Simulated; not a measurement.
# CoF, PBE: a self-consistent calculation at fixed positions

Program: an electronic-structure code (development build), plane waves with its own PAW datasets. The cell is a slab in vacuum. It was generated, and needn't be a real material.

## Input

Lengths are in Å, energies in eV and positions fractional. Keys for the starting density, mixing and convergence are left out.

```yaml
crystal:
  lattice:
    - [4.091694, 0.0, 0.0]
    - [0.000783, 2.896663, 0.0]
    - [0.0, 0.0, 17.0245203]
  atoms:
    - { symbol: Co, position: [0.744869, 0.990736, 0.49927985] }
    - { symbol: F, position: [0.255153, 0.491774, 0.50072015] }
kpoints:
  mp_grid: { grid: [5, 6, 1], shift: [0.0, 0.5, 0.0] }
magnetization:
  spin_polarized: false
scf:
  occupations: { method: fermi_dirac }
  lower_state_search: "off"
hamiltonian:
  pseudopotentials: { kind: paw }
  xc: pbe
efield:
  axis: 3
  dipole_correction: true
basis:
  ecutwfc: 420
```

## Result

- Free energy: -5930.3935 eV per cell, -2965.1968 eV per atom (its zero depends on the PAW datasets)
- Energy extrapolated to zero smearing: -5930.2116 eV per cell
- Valence electrons: 24
- k-points at the start of the run: 15
- Spin: not polarised

Electrons near each atom are the smooth valence density's integral over a sphere (radii in Å: Co 1.39, F 0.96). The spheres may overlap, only waves up to 11 Å⁻¹ are summed, and the values aren't ionic charges.

| Atom | Electrons |
|---|---|
| Co 1 | 15.68 |
| F 2 | 6.56 |

Long-wave Fourier components of the smooth valence density, as its integral over the cell times exp(-iG·r), in electrons:

| h k l | d, Å | Re | Im |
|---|---|---|---|
| 0 0 1 | 17.024 | -23.7 | -0.04 |
| 0 0 2 | 8.512 | 23.0 | 0.08 |
| 0 0 3 | 5.675 | -21.9 | -0.12 |
| 0 0 4 | 4.256 | 20.5 | 0.15 |
| 1 0 0 | 4.092 | -0.66 | 7.87 |
| 1 0 1 | 3.978 | 0.75 | -7.81 |
| 1 0 -1 | 3.978 | 0.56 | -7.81 |
| 1 0 2 | 3.688 | -0.82 | 7.64 |
| 1 0 -2 | 3.688 | -0.46 | 7.65 |
| 0 0 5 | 3.405 | -19.0 | -0.17 |
| 1 0 3 | 3.319 | 0.87 | -7.39 |
| 1 0 -3 | 3.319 | 0.35 | -7.39 |
| 1 0 4 | 2.950 | -0.90 | 7.07 |
| 1 0 -4 | 2.950 | -0.25 | 7.08 |

This state isn't known to be the ground state.
